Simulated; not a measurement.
# SbO2Nd2, PBE +U with spin-orbit coupling: a self-consistent calculation at fixed positions

Program: an electronic-structure code (development build), plane waves with its own PAW datasets. The cell is a known structure type with other elements put in, then strained and with its atoms displaced. It was generated, and needn't be a real material.

## Input

Lengths are in Å, energies in eV and positions fractional. Keys for the starting density, mixing and convergence are left out.

```yaml
crystal:
  lattice:
    - [-0.009175, 3.982883, -0.044432]
    - [4.085271, -0.009175, 0.066576]
    - [1.924403, 2.0627, -6.970211]
  atoms:
    - { symbol: Sb, position: [0.053857, 0.033972, 0.989515] }
    - { symbol: O, position: [0.212848, 0.729622, 0.493824] }
    - { symbol: O, position: [0.806745, 0.284864, 0.501571] }
    - { symbol: Nd, position: [0.350396, 0.362031, 0.332949], spin: 3, spin_axis: [0.25592, 0.27432, -0.92696] }
    - { symbol: Nd, position: [0.619614, 0.635785, 0.683952], spin: -3, spin_axis: [0.25592, 0.27432, -0.92696] }
kpoints:
  mp_grid: { grid: [5, 5, 3], shift: [0.5, 0.5, 0.5] }
magnetization:
  noncollinear: true
  spin_orbit: true
scf:
  occupations: { method: fermi_dirac }
hamiltonian:
  pseudopotentials: { kind: paw_fr }
  xc: pbe
  hubbard:
    projectors: all-electron-ortho-atomic
    sites: [{ species: Nd, l: f, u_eff: 2.93 }]
basis:
  ecutwfc: 420
```

## Result

- Free energy: -22304.2672 eV per cell, -4460.8534 eV per atom (its zero depends on the PAW datasets)
- Energy extrapolated to zero smearing: -22304.2357 eV per cell
- Valence electrons: 55
- k-points at the start of the run: 75
- Spin: spinor wavefunctions
- Total spin moment of the cell: about (-0.2, 0.2, -0.1) μB

Electrons near each atom are the smooth valence density's integral over a sphere (radii in Å: Sb 1.40, O 0.95, Nd 1.40). The spheres may overlap, only waves up to 11 Å⁻¹ are summed, and the values aren't ionic charges. The spin moments are the program's own, under a smooth weight round each atom that overlaps its neighbours', so an atom can show some of a neighbour's spin and they needn't add up to the total.

| Atom | Electrons | Spin moment (x, y, z), μB |
|---|---|---|
| Sb 1 | 13.06 | -0.01, 0.01, 0.01 |
| O 2 | 5.72 | 0.02, -0.01, -0.02 |
| O 3 | 5.72 | 0.01, -0.01, -0.01 |
| Nd 4 | 11.64 | 1.89, -0.89, -1.70 |
| Nd 5 | 11.52 | -2.00, 1.04, 1.53 |

Eigenvalues of the Hubbard occupation matrices (spin and orbital together):

- Nd 4 4f: 0.01 0.01 0.01 0.01 0.01 0.02 0.02 0.02 0.03 0.03 0.05 0.99 1.00 1.00
- Nd 5 4f: 0.01 0.01 0.01 0.01 0.01 0.01 0.01 0.02 0.03 0.03 0.06 1.00 1.00 1.00

Long-wave Fourier components of the smooth valence density, as its integral over the cell times exp(-iG·r), in electrons:

| h k l | d, Å | Re | Im |
|---|---|---|---|
| 0 0 1 | 6.977 | -8.76 | 1.28 |
| 0 1 0 | 3.954 | -2.46 | -2.32 |
| 0 1 1 | 3.885 | 6.16 | -1.35 |
| 1 0 1 | 3.852 | 0.88 | -3.01 |
| 1 0 0 | 3.807 | 1.95 | -4.79 |
| 0 0 2 | 3.489 | 10.6 | 2.59 |
| 0 1 -1 | 3.119 | 23.5 | -1.81 |
| 1 0 2 | 3.058 | 25.3 | -2.12 |
| 0 1 2 | 3.021 | 19.9 | -1.98 |
| 1 0 -1 | 2.993 | 18.2 | -1.45 |
| 1 -1 0 | 2.857 | 11.9 | 0.14 |
| 1 1 1 | 2.845 | 11.3 | -2.70 |
| 1 -1 1 | 2.680 | 11.0 | -0.68 |
| 1 1 0 | 2.641 | 12.6 | -5.06 |

This state isn't known to be the ground state. An open f shell has many self-consistent states, and a run often ends in a higher one.
